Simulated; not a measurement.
# I2O4Nb2F4, a composed functional: a self-consistent calculation at fixed positions

Program: an electronic-structure code (development build), plane waves with its own PAW datasets. The cell is a crystal's, with a point defect. It was generated, and needn't be a real material.

## Input

Lengths are in Å, energies in eV and positions fractional. Keys for the starting density, mixing and convergence are left out.

```yaml
crystal:
  lattice:
    - [3.287558, 3.604837, 0.044343]
    - [3.275248, -3.59311, -0.063169]
    - [0.019972, -0.108648, -7.129812]
  atoms:
    - { symbol: I, position: [0.541237, 0.467067, 0.747194] }
    - { symbol: O, position: [0.450776, 0.541951, 0.257322] }
    - { symbol: Nb, position: [0.998485, 0.002841, 0.010111] }
    - { symbol: Nb, position: [0.993052, 0.992272, 0.496672] }
    - { symbol: O, position: [0.679447, 0.321089, 0.937836] }
    - { symbol: I, position: [0.30924, 0.688368, 0.445003] }
    - { symbol: O, position: [0.30531, 0.687142, 0.052919] }
    - { symbol: O, position: [0.683358, 0.317936, 0.563765] }
    - { symbol: F, position: [0.277317, 0.169611, 0.740591] }
    - { symbol: F, position: [0.759687, 0.813378, 0.247284] }
    - { symbol: F, position: [0.160717, 0.257003, 0.240688] }
    - { symbol: F, position: [0.820884, 0.753617, 0.747404] }
kpoints:
  mp_grid: { grid: [4, 4, 3], shift: [0.5, 0.5, 0.0] }
magnetization:
  spin_polarized: false
scf:
  occupations: { method: fermi_dirac }
  lower_state_search: "off"
hamiltonian:
  pseudopotentials: { kind: paw }
  xc: { exchange: { rpbe: 0.8, pbe: 0.2 }, correlation: pbesol }
total_charge: 2
basis:
  ecutwfc: 420
```

## Result

- Free energy: -29718.0437 eV per cell, -2476.5036 eV per atom (its zero depends on the PAW datasets)
- Energy extrapolated to zero smearing: -29717.8990 eV per cell
- Valence electrons: 110
- k-points at the start of the run: 24
- Spin: not polarised

Electrons near each atom are the smooth valence density's integral over a sphere (radii in Å: I 1.40, O 0.95, Nb 1.40, F 0.96). The spheres may overlap, only waves up to 11 Å⁻¹ are summed, and the values aren't ionic charges.

| Atom | Electrons |
|---|---|
| I 1 | 17.07 |
| O 2 | 5.70 |
| Nb 3 | 10.68 |
| Nb 4 | 11.26 |
| O 5 | 5.87 |
| I 6 | 16.01 |
| O 7 | 5.37 |
| O 8 | 5.87 |
| F 9 | 6.82 |
| F 10 | 6.66 |
| F 11 | 6.65 |
| F 12 | 6.83 |

Long-wave Fourier components of the smooth valence density, as its integral over the cell times exp(-iG·r), in electrons:

| h k l | d, Å | Re | Im |
|---|---|---|---|
| 0 0 1 | 7.127 | -9.42 | 5.51 |
| 1 0 0 | 4.858 | -4.50 | -5.10 |
| 0 1 0 | 4.840 | -5.23 | 6.93 |
| 0 1 1 | 4.051 | 13.9 | -13.2 |
| 1 0 -1 | 4.044 | 15.0 | 15.4 |
| 1 0 1 | 3.984 | -9.10 | -3.25 |
| 0 1 -1 | 3.959 | -8.81 | -0.68 |
| 1 -1 0 | 3.598 | 31.4 | 0.24 |
| 0 0 2 | 3.564 | -4.00 | 1.73 |
| 1 1 0 | 3.281 | 34.4 | 1.01 |
| 1 -1 -1 | 3.252 | -20.2 | -9.03 |
| 1 -1 1 | 3.173 | 27.3 | 2.39 |
| 1 1 1 | 2.987 | -5.94 | 2.73 |
| 1 1 -1 | 2.974 | -5.73 | -4.04 |

This state isn't known to be the ground state.
